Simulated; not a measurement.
# S2YbNa, PBE: a self-consistent calculation at fixed positions

Program: an electronic-structure code (development build), plane waves with its own PAW datasets. The cell is strained, with displaced atoms. It was generated, and needn't be a real material.

## Input

Lengths are in Å, energies in eV and positions fractional. Keys for the starting density, mixing and convergence are left out.

```yaml
crystal:
  lattice:
    - [4.008193, -0.011086, 0.036262]
    - [-2.013698, 3.448425, -0.005217]
    - [-1.945469, 1.178597, 6.639757]
  atoms:
    - { symbol: S, position: [0.253691, 0.698549, 0.773622] }
    - { symbol: S, position: [0.779701, 0.299113, 0.198275] }
    - { symbol: Yb, position: [0.967649, 0.979333, 0.00487] }
    - { symbol: Na, position: [0.517395, 0.526491, 0.502045] }
kpoints:
  mp_grid: { grid: [5, 5, 3], shift: [0.0, 0.0, 0.0] }
magnetization:
  spin_polarized: false
scf:
  occupations: { method: fermi_dirac }
  lower_state_search: "off"
hamiltonian:
  pseudopotentials: { kind: paw }
  xc: pbe
basis:
  ecutwfc: 420
```

## Result

- Free energy: -17091.5784 eV per cell, -4272.8946 eV per atom (its zero depends on the PAW datasets)
- Energy extrapolated to zero smearing: -17091.4788 eV per cell
- Valence electrons: 45
- k-points at the start of the run: 38
- Spin: not polarised

Electrons near each atom are the smooth valence density's integral over a sphere (radii in Å: S 1.32, Yb 1.40, Na 1.40). The spheres may overlap, only waves up to 11 Å⁻¹ are summed, and the values aren't ionic charges.

| Atom | Electrons |
|---|---|
| S 1 | 5.34 |
| S 2 | 5.44 |
| Yb 3 | 22.09 |
| Na 4 | 8.22 |

Long-wave Fourier components of the smooth valence density, as its integral over the cell times exp(-iG·r), in electrons:

| h k l | d, Å | Re | Im |
|---|---|---|---|
| 0 0 1 | 6.653 | 15.9 | -0.32 |
| 1 0 0 | 3.416 | 10.8 | 4.27 |
| 1 -1 -1 | 3.414 | 10.5 | 1.32 |
| 0 1 0 | 3.388 | 8.40 | 3.39 |
| 0 0 2 | 3.326 | 18.7 | -2.25 |
| 1 -1 0 | 3.292 | 18.0 | 2.35 |
| 0 1 1 | 3.262 | 17.7 | -0.12 |
| 1 0 -1 | 3.245 | 17.8 | 4.45 |
| 1 0 1 | 2.867 | 27.1 | 1.85 |
| 1 -1 -2 | 2.834 | 26.6 | 1.32 |
| 0 1 -1 | 2.824 | 26.0 | 1.18 |
| 1 -1 1 | 2.635 | 6.89 | 0.44 |
| 0 1 2 | 2.617 | 8.16 | 2.13 |
| 1 0 -2 | 2.587 | 6.13 | 5.02 |

This state isn't known to be the ground state.
